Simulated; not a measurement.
# Hg2In4S8, a composed functional: a self-consistent calculation at fixed positions

Program: an electronic-structure code (development build), plane waves with its own PAW datasets. The cell is strained, with displaced atoms. It was generated, and needn't be a real material.

## Input

Lengths are in Å, energies in eV and positions fractional. Keys for the starting density, mixing and convergence are left out.

```yaml
crystal:
  lattice:
    - [-0.111693, 5.38603, 5.327177]
    - [5.280587, -0.075021, 5.290505]
    - [5.107904, 5.176675, 0.097662]
  atoms:
    - { symbol: Hg, position: [0.006356, 0.011019, 0.980088] }
    - { symbol: Hg, position: [0.249874, 0.222336, 0.281447] }
    - { symbol: In, position: [0.627093, 0.625891, 0.610159] }
    - { symbol: In, position: [0.129775, 0.635143, 0.623175] }
    - { symbol: In, position: [0.593522, 0.640899, 0.14224] }
    - { symbol: In, position: [0.612322, 0.112999, 0.620818] }
    - { symbol: S, position: [0.39504, 0.372478, 0.392792] }
    - { symbol: S, position: [0.409108, 0.867623, 0.836324] }
    - { symbol: S, position: [0.404148, 0.360474, 0.863177] }
    - { symbol: S, position: [0.865177, 0.42676, 0.867552] }
    - { symbol: S, position: [0.818187, 0.362517, 0.424308] }
    - { symbol: S, position: [0.842928, 0.883402, 0.834794] }
    - { symbol: S, position: [0.398192, 0.835074, 0.39977] }
    - { symbol: S, position: [0.84901, 0.885697, 0.4145] }
kpoints:
  mp_grid: { grid: [3, 3, 3], shift: [0.0, 0.0, 0.0] }
magnetization:
  spin_polarized: false
scf:
  occupations: { method: fermi_dirac, width: 0.0654 }
  lower_state_search: "off"
hamiltonian:
  pseudopotentials: { kind: paw }
  xc: { exchange: { slater: 0.83, rpw86: 0.17 }, correlation: pbe }
basis:
  ecutwfc: 420
```

## Result

- Free energy: -55700.8842 eV per cell, -3978.6346 eV per atom (its zero depends on the PAW datasets)
- Energy extrapolated to zero smearing: -55700.8826 eV per cell
- Valence electrons: 140
- k-points at the start of the run: 14
- Spin: not polarised

Electrons near each atom are the smooth valence density's integral over a sphere (radii in Å: Hg 1.40, In 1.40, S 1.32). The spheres may overlap, only waves up to 11 Å⁻¹ are summed, and the values aren't ionic charges.

| Atom | Electrons |
|---|---|
| Hg 1 | 18.55 |
| Hg 2 | 18.65 |
| In 3 | 11.77 |
| In 4 | 11.58 |
| In 5 | 11.62 |
| In 6 | 12.04 |
| S 7 | 5.45 |
| S 8 | 5.45 |
| S 9 | 5.33 |
| S 10 | 5.32 |
| S 11 | 5.40 |
| S 12 | 5.42 |
| S 13 | 5.58 |
| S 14 | 5.45 |

Long-wave Fourier components of the smooth valence density, as the integral over the cell of the density times exp(-iG·r), in electrons:

| h k l | d, Å | Re | Im |
|---|---|---|---|
| 1 0 0 | 6.227 | -5.31 | -0.11 |
| 0 1 0 | 6.171 | 5.82 | 0.05 |
| 1 1 1 | 6.056 | -0.66 | -1.17 |
| 0 0 1 | 5.907 | -8.15 | 3.83 |
| 1 0 1 | 5.312 | 0.88 | 3.91 |
| 1 1 0 | 5.258 | 0.61 | -4.24 |
| 0 1 1 | 5.244 | -0.76 | 1.16 |
| 1 -1 0 | 3.837 | 29.2 | 0.35 |
| 2 1 1 | 3.786 | 29.9 | -0.15 |
| 1 2 1 | 3.737 | 29.6 | -2.44 |
| 1 0 -1 | 3.690 | 30.1 | -3.54 |
| 0 1 -1 | 3.690 | 27.5 | -0.37 |
| 1 1 2 | 3.635 | 28.8 | -0.99 |
| 2 0 1 | 3.265 | 26.6 | 23.3 |

This state isn't known to be the ground state.
